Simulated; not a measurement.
# Pt10As2, r2SCAN with spin-orbit coupling: a self-consistent calculation at fixed positions

Program: an electronic-structure code (development build), plane waves with its own PAW datasets. The cell is a known structure type with other elements put in, at an estimated volume. It was generated, and needn't be a real material.

## Input

Lengths are in Å, energies in eV and positions fractional. Keys for the starting density, mixing and convergence are left out.

```yaml
crystal:
  lattice:
    - [2.846739, 3.991108, 0.0]
    - [2.846739, -3.991108, 0.0]
    - [1.358039, 0.0, -8.584043]
  atoms:
    - { symbol: Pt, position: [0.769, 0.231, 0.5] }
    - { symbol: As, position: [0.751, 0.793, 0.715] }
    - { symbol: As, position: [0.207, 0.249, 0.285] }
    - { symbol: Pt, position: [0.251, 0.265, 0.993] }
    - { symbol: Pt, position: [0.735, 0.749, 0.007] }
    - { symbol: Pt, position: [0.133, 0.867, 0.5] }
    - { symbol: Pt, position: [0.784, 0.284, 0.824] }
    - { symbol: Pt, position: [0.716, 0.216, 0.176] }
    - { symbol: Pt, position: [0.271, 0.809, 0.826] }
    - { symbol: Pt, position: [0.191, 0.729, 0.174] }
    - { symbol: Pt, position: [0.315, 0.397, 0.647] }
    - { symbol: Pt, position: [0.603, 0.685, 0.353] }
kpoints:
  mp_grid: { grid: [4, 4, 2], shift: [0.0, 0.0, 0.0] }
magnetization:
  noncollinear: true
  spin_orbit: true
scf:
  occupations: { method: fermi_dirac }
hamiltonian:
  pseudopotentials: { kind: paw_fr }
  xc: r2scan
basis:
  ecutwfc: 500
```

## Result

- Free energy: -134842.5908 eV per cell, -11236.8826 eV per atom (its zero depends on the PAW datasets)
- Energy extrapolated to zero smearing: -134842.4510 eV per cell
- Valence electrons: 210
- k-points at the start of the run: 14
- Spin: spinor wavefunctions, with every site's spin moment under 0.01 μB

Electrons near each atom are the smooth valence density's integral over a sphere (radii in Å: Pt 1.40, As 1.40). The spheres may overlap, only waves up to 11 Å⁻¹ are summed, and the values aren't ionic charges.

| Atom | Electrons |
|---|---|
| Pt 1 | 16.90 |
| As 2 | 14.44 |
| As 3 | 14.44 |
| Pt 4 | 17.00 |
| Pt 5 | 17.00 |
| Pt 6 | 17.01 |
| Pt 7 | 16.99 |
| Pt 8 | 16.99 |
| Pt 9 | 17.01 |
| Pt 10 | 17.01 |
| Pt 11 | 16.96 |
| Pt 12 | 16.96 |

Long-wave Fourier components of the smooth valence density, as its integral over the cell times exp(-iG·r), in electrons:

| h k l | d, Å | Re | Im |
|---|---|---|---|
| 0 0 1 | 8.584 | 4.08 | 0.00 |
| 0 1 0 | 4.597 | -0.63 | 0.09 |
| 1 0 0 | 4.597 | -0.63 | -0.09 |
| 0 0 2 | 4.292 | -6.43 | 0.00 |
| 0 1 1 | 4.287 | -5.71 | 0.52 |
| 1 0 1 | 4.287 | -5.71 | -0.52 |
| 1 -1 0 | 3.991 | 5.27 | 5.15 |
| 0 1 -1 | 3.853 | 2.70 | 1.60 |
| 1 0 -1 | 3.853 | 2.70 | -1.60 |
| 1 -1 1 | 3.619 | -1.86 | 0.27 |
| 1 -1 -1 | 3.619 | -1.86 | 0.27 |
| 0 1 2 | 3.359 | 2.06 | 1.12 |
| 1 0 2 | 3.359 | 2.06 | -1.12 |
| 0 1 -2 | 2.955 | 12.0 | -6.24 |

This state isn't known to be the ground state.
